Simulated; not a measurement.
# H2Th, HSE06: a self-consistent calculation at fixed positions

Program: an electronic-structure code (development build), plane waves with its own PAW datasets. The cell is a known structure type with other elements put in, then strained and with its atoms displaced. It was generated, and needn't be a real material.

## Input

Lengths are in Å, energies in eV and positions fractional. Keys for the starting density, mixing and convergence are left out.

```yaml
crystal:
  lattice:
    - [-0.032124, 2.730279, 2.710011]
    - [2.722474, -0.005184, 2.683071]
    - [2.743175, 2.724039, -0.025884]
  atoms:
    - { symbol: H, position: [0.277375, 0.270786, 0.170784] }
    - { symbol: H, position: [0.63373, 0.757646, 0.786086] }
    - { symbol: Th, position: [0.981, 0.039679, 0.005265] }
kpoints:
  mp_grid: { grid: [3, 4, 3], shift: [0, 0, 0] }
magnetization:
  spin_polarized: false
scf:
  occupations: { method: fermi_dirac, width: 0.1117 }
hamiltonian:
  pseudopotentials: { kind: paw }
  xc: hse06
basis:
  ecutwfc: 420
```

## Result

The hybrid ran on the mesh above. Its free energy and density were then corrected to a 6×6×6 mesh, by adding the change that a PBE run showed between the two meshes.

- Free energy: -13269.0529 eV per cell, -4423.0176 eV per atom (its zero depends on the PAW datasets)
- Valence electrons: 14
- k-points at the start of the run: 19
- Spin: not polarised

Electrons near each atom are the smooth valence density's integral over a sphere (radii in Å: H 0.66, Th 1.40). The spheres may overlap, only waves up to 11 Å⁻¹ are summed, and the values aren't ionic charges.

| Atom | Electrons |
|---|---|
| H 1 | 0.71 |
| H 2 | 0.72 |
| Th 3 | 8.52 |

Long-wave Fourier components of the smooth valence density, as its integral over the cell times exp(-iG·r), in electrons:

| h k l | d, Å | Re | Im |
|---|---|---|---|
| 1 0 0 | 3.176 | 3.43 | 0.29 |
| 0 0 1 | 3.167 | 4.65 | -0.06 |
| 0 1 0 | 3.135 | 3.82 | -0.99 |
| 1 1 1 | 3.127 | 4.11 | -0.59 |
| 0 1 1 | 2.748 | 1.73 | -0.96 |
| 1 0 1 | 2.730 | 1.84 | -0.30 |
| 1 1 0 | 2.709 | 1.88 | -0.64 |
| 1 0 -1 | 1.948 | 1.51 | 0.24 |
| 1 -1 0 | 1.941 | 1.65 | 0.64 |
| 1 1 2 | 1.933 | 1.68 | 0.24 |
| 2 1 1 | 1.923 | 1.49 | 0.43 |
| 0 1 -1 | 1.923 | 1.66 | -0.37 |
| 1 2 1 | 1.911 | 1.64 | -0.10 |
| 1 -1 -1 | 1.665 | 0.61 | 0.17 |

This state isn't known to be the ground state.
